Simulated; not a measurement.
# Lu2Zn2, LDA: a self-consistent calculation at fixed positions

Program: an electronic-structure code (development build), plane waves with its own PAW datasets. The cell is strained, with displaced atoms. It was generated, and needn't be a real material.

## Input

Lengths are in Å, energies in eV and positions fractional. Keys for the starting density, mixing and convergence are left out.

```yaml
crystal:
  lattice:
    - [3.437916, -0.051262, -3.535217]
    - [-0.021749, 3.488108, 0.029514]
    - [3.47978, 0.007765, 3.577082]
  atoms:
    - { symbol: Lu, position: [0.969782, 0.984232, 0.959687] }
    - { symbol: Lu, position: [0.479686, 0.952483, 0.463686] }
    - { symbol: Zn, position: [0.035781, 0.567694, 0.496335] }
    - { symbol: Zn, position: [0.451012, 0.439851, 0.017632] }
kpoints:
  mp_grid: { grid: [4, 5, 4], shift: [0.0, 0.5, 0.0] }
magnetization:
  spin_polarized: false
scf:
  occupations: { method: fermi_dirac }
  lower_state_search: "off"
hamiltonian:
  pseudopotentials: { kind: paw }
  xc: lda
basis:
  ecutwfc: 420
```

## Result

- Free energy: -35479.2064 eV per cell, -8869.8016 eV per atom (its zero depends on the PAW datasets)
- Energy extrapolated to zero smearing: -35479.1554 eV per cell
- Valence electrons: 74
- k-points at the start of the run: 42
- Spin: not polarised

Electrons near each atom are the smooth valence density's integral over a sphere (radii in Å: Lu 1.40, Zn 1.40). The spheres may overlap, only waves up to 11 Å⁻¹ are summed, and the values aren't ionic charges.

| Atom | Electrons |
|---|---|
| Lu 1 | 22.89 |
| Lu 2 | 22.93 |
| Zn 3 | 11.41 |
| Zn 4 | 11.35 |

Long-wave Fourier components of the smooth valence density, as its integral over the cell times exp(-iG·r), in electrons:

| h k l | d, Å | Re | Im |
|---|---|---|---|
| 0 0 1 | 4.989 | -0.20 | -0.88 |
| 1 0 0 | 4.928 | 0.01 | -4.19 |
| 1 0 -1 | 3.556 | 20.0 | -4.58 |
| 0 1 0 | 3.487 | 19.4 | 7.74 |
| 1 0 1 | 3.458 | 16.2 | 14.5 |
| 1 -1 0 | 2.875 | 0.32 | 2.07 |
| 0 1 1 | 2.862 | 0.85 | -8.06 |
| 0 1 -1 | 2.855 | 0.00 | -11.2 |
| 1 1 0 | 2.820 | 0.65 | 7.97 |
| 1 -1 -1 | 2.511 | 44.1 | -6.75 |
| 0 0 2 | 2.494 | 41.7 | 12.7 |
| 1 -1 1 | 2.471 | 43.8 | 6.25 |
| 1 1 -1 | 2.469 | 40.8 | 4.18 |
| 2 0 0 | 2.464 | 41.3 | 10.4 |

This state isn't known to be the ground state.
